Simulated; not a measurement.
# SrFeO2, PBE +U: a self-consistent calculation at fixed positions

Program: an electronic-structure code (development build), plane waves with its own PAW datasets. The cell is strained, with displaced atoms. It was generated, and needn't be a real material.

## Input

Lengths are in Å, energies in eV and positions fractional. Keys for the starting density, mixing and convergence are left out.

```yaml
crystal:
  lattice:
    - [4.132336, -0.102987, -0.011015]
    - [-0.102987, 3.964447, 0.000984]
    - [-0.00959, 0.000857, 3.510702]
  atoms:
    - { symbol: Sr, position: [0.465703, 0.514797, 0.487212] }
    - { symbol: Fe, position: [0.005434, 0.035764, 0.015943], spin: -2.0 }
    - { symbol: O, position: [0.482153, 0.999634, 0.95257] }
    - { symbol: O, position: [0.001488, 0.462888, 0.96926] }
kpoints:
  mp_grid: { grid: [4, 5, 5], shift: [0.5, 0.5, 0.0] }
magnetization:
  spin_polarized: true
scf:
  occupations: { method: fermi_dirac }
hamiltonian:
  pseudopotentials: { kind: paw }
  xc: pbe
  hubbard:
    projectors: all-electron-ortho-atomic
    sites: [{ species: Fe, l: d, u_eff: 4.11 }]
basis:
  ecutwfc: 420
```

## Result

- Free energy: -9159.9821 eV per cell, -2289.9955 eV per atom (its zero depends on the PAW datasets)
- Energy extrapolated to zero smearing: -9159.9788 eV per cell
- Valence electrons: 38
- k-points at the start of the run: 50
- Spin: collinear
- Total spin moment of the cell: about -4.0 μB

Electrons near each atom are the smooth valence density's integral over a sphere (radii in Å: Sr 1.40, Fe 1.40, O 0.95). The spheres may overlap, only waves up to 11 Å⁻¹ are summed, and the values aren't ionic charges. The spin moments are the program's own, from other spheres that don't overlap.

| Atom | Electrons | Spin moment, μB |
|---|---|---|
| Sr 1 | 8.10 | 0.00 |
| Fe 2 | 16.05 | -2.99 |
| O 3 | 5.66 | -0.13 |
| O 4 | 5.77 | -0.13 |

Eigenvalues of the Hubbard occupation matrices (spin up; spin down):

- Fe 2 3d: 0.04 0.08 0.12 0.21 0.89; 0.95 0.98 0.99 1.00 1.00

Long-wave Fourier components of the smooth valence density, as its integral over the cell times exp(-iG·r), in electrons:

| h k l | d, Å | Re | Im |
|---|---|---|---|
| 1 0 0 | 4.128 | 6.79 | -2.47 |
| 0 1 0 | 3.961 | 6.53 | -3.52 |
| 0 0 1 | 3.511 | 16.2 | 0.78 |
| 1 -1 0 | 2.933 | 6.48 | 4.12 |
| 1 1 0 | 2.788 | 6.23 | -3.78 |
| 1 0 -1 | 2.682 | 14.5 | 1.17 |
| 1 0 1 | 2.667 | 14.5 | -1.14 |
| 0 1 1 | 2.627 | 13.9 | -3.83 |
| 0 1 -1 | 2.627 | 14.0 | -3.33 |
| 1 -1 -1 | 2.256 | -0.68 | 4.16 |
| 1 -1 1 | 2.247 | -0.25 | -1.52 |
| 1 1 -1 | 2.187 | -0.57 | -1.04 |
| 1 1 1 | 2.180 | -0.49 | -6.48 |
| 2 0 0 | 2.064 | 17.3 | 1.08 |

This state isn't known to be the ground state.
